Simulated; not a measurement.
# C3LaPd, PBE with spin-orbit coupling: a self-consistent calculation at fixed positions

Program: an electronic-structure code (development build), plane waves with its own PAW datasets. The cell is a known structure type with other elements put in, at an estimated volume. It was generated, and needn't be a real material.

## Input

Lengths are in Å, energies in eV and positions fractional. Keys for the starting density, mixing and convergence are left out.

```yaml
crystal:
  lattice:
    - [3.94742998, 0.0, 0.0]
    - [0.0, 3.94742998, 0.0]
    - [0.0, 0.0, 3.94742998]
  atoms:
    - { symbol: C, position: [0.5, 0.5, 0.0] }
    - { symbol: C, position: [0.0, 0.5, 0.5] }
    - { symbol: C, position: [0.5, 0.0, 0.5] }
    - { symbol: La, position: [0.0, 0.0, 0.0] }
    - { symbol: Pd, position: [0.5, 0.5, 0.5], spin: 1, spin_axis: [0.0, 0.0, 1.0] }
kpoints:
  mp_grid: { grid: [5, 5, 5], shift: [0.5, 0.5, 0.5] }
magnetization:
  noncollinear: true
  spin_orbit: true
scf:
  occupations: { method: fermi_dirac }
hamiltonian:
  pseudopotentials: { kind: paw_fr }
  xc: pbe
basis:
  ecutwfc: 420
```

## Result

- Free energy: -13974.9205 eV per cell, -2794.9841 eV per atom (its zero depends on the PAW datasets)
- Energy extrapolated to zero smearing: -13974.8519 eV per cell
- Valence electrons: 41
- k-points at the start of the run: 18
- Spin: spinor wavefunctions, with every site's spin moment under 0.01 μB

Electrons near each atom are the smooth valence density's integral over a sphere (radii in Å: C 1.06, La 1.40, Pd 1.40). The spheres may overlap, only waves up to 11 Å⁻¹ are summed, and the values aren't ionic charges.

| Atom | Electrons |
|---|---|
| C 1 | 3.71 |
| C 2 | 3.71 |
| C 3 | 3.71 |
| La 4 | 8.32 |
| Pd 5 | 18.52 |

Long-wave Fourier components of the smooth valence density, as its integral over the cell times exp(-iG·r), in electrons:

| h k l | d, Å | Re | Im |
|---|---|---|---|
| 0 0 1 | 3.947 | -10.6 | 0.00 |
| 0 1 0 | 3.947 | -10.6 | 0.00 |
| 1 0 0 | 3.947 | -10.6 | 0.00 |
| 0 1 1 | 2.791 | 12.2 | 0.00 |
| 0 1 -1 | 2.791 | 12.2 | 0.00 |
| 1 0 1 | 2.791 | 12.2 | 0.00 |
| 1 0 -1 | 2.791 | 12.2 | 0.00 |
| 1 1 0 | 2.791 | 12.2 | 0.00 |
| 1 -1 0 | 2.791 | 12.2 | 0.00 |
| 1 1 1 | 2.279 | -1.97 | 0.00 |
| 1 1 -1 | 2.279 | -1.97 | 0.00 |
| 1 -1 1 | 2.279 | -1.97 | 0.00 |
| 1 -1 -1 | 2.279 | -1.97 | 0.00 |
| 0 0 2 | 1.974 | 11.9 | 0.00 |

This state isn't known to be the ground state.
